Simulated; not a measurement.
# Mo6Ru2, a composed functional: a self-consistent calculation at fixed positions

Program: an electronic-structure code (development build), plane waves with its own PAW datasets. The cell is a known structure type with other elements put in, then strained and with its atoms displaced. It was generated, and needn't be a real material.

## Input

Lengths are in Å, energies in eV and positions fractional. Keys for the starting density, mixing and convergence are left out.

```yaml
crystal:
  lattice:
    - [4.895402, -0.032435, 0.009101]
    - [-0.032435, 4.894132, -0.014937]
    - [0.009101, -0.014937, 4.925445]
  atoms:
    - { symbol: Mo, position: [0.252989, 0.991346, 0.50685] }
    - { symbol: Mo, position: [0.497517, 0.754478, 0.025419] }
    - { symbol: Mo, position: [0.743322, 0.990104, 0.497451] }
    - { symbol: Mo, position: [0.475796, 0.245792, 0.998235] }
    - { symbol: Mo, position: [0.998978, 0.503005, 0.763775] }
    - { symbol: Mo, position: [0.011377, 0.503558, 0.252304] }
    - { symbol: Ru, position: [0.024554, 0.993492, 0.992775] }
    - { symbol: Ru, position: [0.495299, 0.49176, 0.511865] }
kpoints:
  mp_grid: { grid: [4, 4, 4], shift: [0.0, 0.0, 0.0] }
magnetization:
  spin_polarized: false
scf:
  occupations: { method: fermi_dirac }
  lower_state_search: "off"
hamiltonian:
  pseudopotentials: { kind: paw }
  xc: { exchange: { pbe: 0.89, b88: 0.11 }, correlation: lyp }
basis:
  ecutwfc: 420
```

## Result

- Free energy: -41486.1505 eV per cell, -5185.7688 eV per atom (its zero depends on the PAW datasets)
- Energy extrapolated to zero smearing: -41485.9880 eV per cell
- Valence electrons: 116
- k-points at the start of the run: 36
- Spin: not polarised

Electrons near each atom are the smooth valence density's integral over a sphere (radii in Å: Mo 1.40, Ru 1.40). The spheres may overlap, only waves up to 11 Å⁻¹ are summed, and the values aren't ionic charges.

| Atom | Electrons |
|---|---|
| Mo 1 | 13.09 |
| Mo 2 | 13.07 |
| Mo 3 | 13.00 |
| Mo 4 | 13.08 |
| Mo 5 | 13.03 |
| Mo 6 | 13.02 |
| Ru 7 | 15.59 |
| Ru 8 | 15.51 |

Long-wave Fourier components of the smooth valence density, as its integral over the cell times exp(-iG·r), in electrons:

| h k l | d, Å | Re | Im |
|---|---|---|---|
| 0 0 1 | 4.925 | 0.69 | 0.19 |
| 1 0 0 | 4.895 | -0.72 | -4.97 |
| 0 1 0 | 4.894 | 0.57 | 1.60 |
| 1 -1 0 | 3.484 | 4.07 | -2.06 |
| 0 1 -1 | 3.482 | 2.27 | -0.05 |
| 1 0 1 | 3.478 | 5.20 | -1.87 |
| 1 0 -1 | 3.466 | 5.34 | -3.83 |
| 0 1 1 | 3.461 | 5.40 | -0.21 |
| 1 1 0 | 3.438 | 1.65 | 0.42 |
| 1 -1 1 | 2.854 | 2.63 | -0.51 |
| 1 -1 -1 | 2.835 | -2.03 | -2.82 |
| 1 1 -1 | 2.821 | -1.21 | -2.89 |
| 1 1 1 | 2.817 | -1.65 | -0.66 |
| 0 0 2 | 2.463 | 27.6 | -1.34 |

This state isn't known to be the ground state.
